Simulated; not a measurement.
# NC4OH6F, a composed functional: a self-consistent calculation at fixed positions

Program: an electronic-structure code (development build), plane waves with its own PAW datasets. The system is an isolated atom, molecule or cluster in a periodic box.

## Input

Lengths are in Å, energies in eV and positions fractional. Keys for the starting density, mixing and convergence are left out.

```yaml
crystal:
  lattice:
    - [14.059363, 0.0, 0.0]
    - [0.0, 14.030217, 0.0]
    - [0.0, 0.0, 12.860159]
  atoms:
    - { symbol: "N", position: [0.387760699, 0.657781678, 0.443946699] }
    - { symbol: C, position: [0.47585429, 0.623411166, 0.443096911] }
    - { symbol: C, position: [0.537439326, 0.617271937, 0.537082819] }
    - { symbol: O, position: [0.622467374, 0.577780615, 0.525337727] }
    - { symbol: C, position: [0.619782408, 0.480954062, 0.535024954] }
    - { symbol: C, position: [0.641716507, 0.420790726, 0.449699905] }
    - { symbol: H, position: [0.345724962, 0.63311727, 0.38462817] }
    - { symbol: H, position: [0.341508899, 0.618463576, 0.506276269] }
    - { symbol: H, position: [0.508449315, 0.601503427, 0.373354442] }
    - { symbol: H, position: [0.502849637, 0.636333178, 0.606370512] }
    - { symbol: F, position: [0.590208856, 0.459192344, 0.626645558] }
    - { symbol: H, position: [0.658491101, 0.453832299, 0.373979497] }
    - { symbol: H, position: [0.645192243, 0.342218322, 0.468565166] }
kpoints:
  mp_grid: { grid: [1, 1, 1], shift: [0.0, 0.0, 0.0] }
magnetization:
  spin_polarized: false
scf:
  occupations: { method: fixed }
  lower_state_search: "off"
hamiltonian:
  pseudopotentials: { kind: paw }
  xc: { exchange: r2scan, correlation: pbesol }
basis:
  ecutwfc: 500
```

## Result

- Free energy: -2869.6799 eV per cell, -220.7446 eV per atom (its zero depends on the PAW datasets)
- Valence electrons: 40
- k-points at the start of the run: 1
- Spin: not polarised

Electrons near each atom are the smooth valence density's integral over a sphere (radii in Å: N 1.02, C 1.06, O 0.95, H 0.66, F 0.96). The spheres may overlap, only waves up to 11 Å⁻¹ are summed, and the values aren't ionic charges.

| Atom | Electrons |
|---|---|
| N 1 | 5.51 |
| C 2 | 4.76 |
| C 3 | 4.83 |
| O 4 | 6.16 |
| C 5 | 5.31 |
| C 6 | 4.40 |
| H 7 | 0.96 |
| H 8 | 0.74 |
| H 9 | 0.93 |
| H 10 | 0.93 |
| F 11 | 6.95 |
| H 12 | 0.84 |
| H 13 | 0.82 |

Long-wave Fourier components of the smooth valence density, as its integral over the cell times exp(-iG·r), in electrons:

| h k l | d, Å | Re | Im |
|---|---|---|---|
| 1 0 0 | 14.059 | -30.9 | 10.8 |
| 0 1 0 | 14.030 | -31.7 | 9.77 |
| 0 0 1 | 12.860 | -35.0 | 1.83 |
| 1 1 0 | 9.931 | 29.4 | -19.7 |
| 1 -1 0 | 9.931 | 19.4 | -2.46 |
| 1 0 1 | 9.489 | 22.8 | -11.4 |
| 1 0 -1 | 9.489 | 31.0 | -7.32 |
| 0 1 1 | 9.480 | 29.6 | -12.1 |
| 0 1 -1 | 9.480 | 25.4 | -6.40 |
| 1 1 1 | 7.860 | -23.8 | 18.6 |
| 1 1 -1 | 7.860 | -26.8 | 16.7 |
| 1 -1 1 | 7.860 | -11.7 | 5.88 |
| 1 -1 -1 | 7.860 | -22.0 | -3.08 |
| 2 0 0 | 7.030 | 10.5 | -14.9 |

This state isn't known to be the ground state.
